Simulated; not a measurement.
# NdSn3, RPBE: a self-consistent calculation at fixed positions

Program: an electronic-structure code (development build), plane waves with its own PAW datasets. The cell is a slab in vacuum. It was generated, and needn't be a real material.

## Input

Lengths are in Å, energies in eV and positions fractional. Keys for the starting density, mixing and convergence are left out.

```yaml
crystal:
  lattice:
    - [4.78757, 0.0, 0.0]
    - [0.02632, -4.827522, 0.0]
    - [0.0, 0.0, 19.80025062]
  atoms:
    - { symbol: Nd, position: [0.987224, 0.977482, 0.4292875], spin: 3.0 }
    - { symbol: Sn, position: [0.989431, 0.551916, 0.57071251] }
    - { symbol: Sn, position: [0.477856, 0.484684, 0.44428058] }
    - { symbol: Sn, position: [0.610904, 0.051226, 0.55517819] }
kpoints:
  mp_grid: { grid: [4, 4, 1], shift: [0.0, 0.0, 0.0] }
magnetization:
  spin_polarized: true
scf:
  occupations: { method: methfessel_paxton, width: 0.0121 }
hamiltonian:
  pseudopotentials: { kind: paw }
  xc: rpbe
efield:
  axis: 3
  dipole_correction: true
basis:
  ecutwfc: 420
```

## Result

- Free energy: -25439.6318 eV per cell, -6359.9079 eV per atom (its zero depends on the PAW datasets)
- Energy extrapolated to zero smearing: -25439.6318 eV per cell
- Valence electrons: 56
- k-points at the start of the run: 10
- Spin: collinear
- Total spin moment of the cell: about 4.1 μB

Electrons near each atom are the smooth valence density's integral over a sphere (radii in Å: Nd 1.40, Sn 1.40). The spheres may overlap, only waves up to 11 Å⁻¹ are summed, and the values aren't ionic charges. The spin moments are the program's own, from other spheres that don't overlap.

| Atom | Electrons | Spin moment, μB |
|---|---|---|
| Nd 1 | 11.57 | 3.62 |
| Sn 2 | 12.07 | 0.02 |
| Sn 3 | 12.19 | 0.03 |
| Sn 4 | 12.17 | 0.05 |

Long-wave Fourier components of the smooth valence density, as the integral over the cell of the density times exp(-iG·r), in electrons:

| h k l | d, Å | Re | Im |
|---|---|---|---|
| 0 0 1 | 19.800 | -50.7 | 0.04 |
| 0 0 2 | 9.900 | 36.7 | -0.19 |
| 0 0 3 | 6.600 | -18.1 | 0.42 |
| 0 0 4 | 4.950 | -0.32 | -0.64 |
| 0 1 0 | 4.827 | -1.15 | 0.35 |
| 1 0 0 | 4.787 | 1.38 | 7.05 |
| 0 1 1 | 4.690 | 0.94 | -1.37 |
| 0 1 -1 | 4.690 | 1.10 | 1.05 |
| 1 0 1 | 4.653 | -3.41 | -5.08 |
| 1 0 -1 | 4.653 | 2.28 | -7.90 |
| 0 1 2 | 4.339 | -0.58 | 1.25 |
| 0 1 -2 | 4.339 | -0.76 | -1.94 |
| 1 0 2 | 4.310 | 3.59 | 2.45 |
| 1 0 -2 | 4.310 | -6.71 | 7.51 |

This state isn't known to be the ground state. An open f shell has many self-consistent states, and a run often ends in a higher one.
